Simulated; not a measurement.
# Li2Fe2O4, r2SCAN +U: a self-consistent calculation at fixed positions

Program: an electronic-structure code (development build), plane waves with its own PAW datasets. The cell is a known structure type with other elements put in, at an estimated volume. It was generated, and needn't be a real material.

## Input

Lengths are in Å, energies in eV and positions fractional. Keys for the starting density, mixing and convergence are left out.

```yaml
crystal:
  lattice:
    - [0.76124891, -1.25055419, -2.4093693]
    - [4.45943577, 4.1786025, -2.4093693]
    - [5.22068468, 0.0, 0.0]
  atoms:
    - { symbol: Li, position: [0.0, 0.0, 0.0] }
    - { symbol: Li, position: [0.5, 0.5, 0.5] }
    - { symbol: Fe, position: [0.25, 0.25, 0.25] }
    - { symbol: Fe, position: [0.75, 0.75, 0.75] }
    - { symbol: O, position: [0.167, 0.611, 0.055] }
    - { symbol: O, position: [0.667, 0.111, 0.555] }
    - { symbol: O, position: [0.333, 0.889, 0.445] }
    - { symbol: O, position: [0.833, 0.389, 0.945] }
kpoints:
  mp_grid: { grid: [7, 4, 5], shift: [0.0, 0.0, 0.0] }
magnetization:
  spin_polarized: true
scf:
  occupations: { method: tetrahedron }
hamiltonian:
  pseudopotentials: { kind: paw }
  xc: r2scan
  hubbard:
    projectors: all-electron-ortho-atomic
    sites: [{ species: Fe, l: d, u_eff: 1.2 }]
basis:
  ecutwfc: 500
```

## Result

- Free energy: -11656.1317 eV per cell, -1457.0165 eV per atom (its zero depends on the PAW datasets)
- Valence electrons: 62
- k-points at the start of the run: 71 (the crystal's symmetry wasn't imposed)
- Spin: collinear
- Total spin moment of the cell: about 0.0 μB

Electrons near each atom are the smooth valence density's integral over a sphere (radii in Å: Li 1.40, Fe 1.40, O 0.95). The spheres may overlap, only waves up to 11 Å⁻¹ are summed, and the values aren't ionic charges. The spin moments are the program's own, from other spheres that don't overlap.

| Atom | Electrons | Spin moment, μB |
|---|---|---|
| Li 1 | 2.74 | 0.00 |
| Li 2 | 2.74 | 0.00 |
| Fe 3 | 18.16 | -0.85 |
| Fe 4 | 18.16 | 0.85 |
| O 5 | 5.92 | 0.01 |
| O 6 | 5.92 | -0.01 |
| O 7 | 5.92 | 0.01 |
| O 8 | 5.92 | -0.01 |

Long-wave Fourier components of the smooth valence density, as its integral over the cell times exp(-iG·r), in electrons:

| h k l | d, Å | Re | Im |
|---|---|---|---|
| 0 1 1 | 4.960 | -34.0 | 0.00 |
| 0 2 2 | 2.480 | 15.6 | 0.00 |
| 1 0 1 | 2.409 | -13.8 | 0.00 |
| 1 1 0 | 2.409 | -13.8 | 0.00 |
| 0 2 0 | 2.409 | -13.7 | 0.00 |
| 1 2 1 | 2.320 | 8.60 | 0.00 |
| 1 -1 0 | 2.320 | 8.60 | 0.00 |
| 0 1 -1 | 2.320 | 8.58 | 0.00 |
| 1 1 2 | 2.041 | 29.9 | 0.00 |
| 1 0 -1 | 2.041 | 29.9 | 0.00 |
| 0 3 1 | 2.041 | 29.8 | 0.00 |
| 1 3 2 | 1.888 | -4.49 | 0.00 |
| 0 0 2 | 1.888 | -4.48 | 0.00 |
| 1 -2 -1 | 1.888 | -4.49 | 0.00 |

This state isn't known to be the ground state.
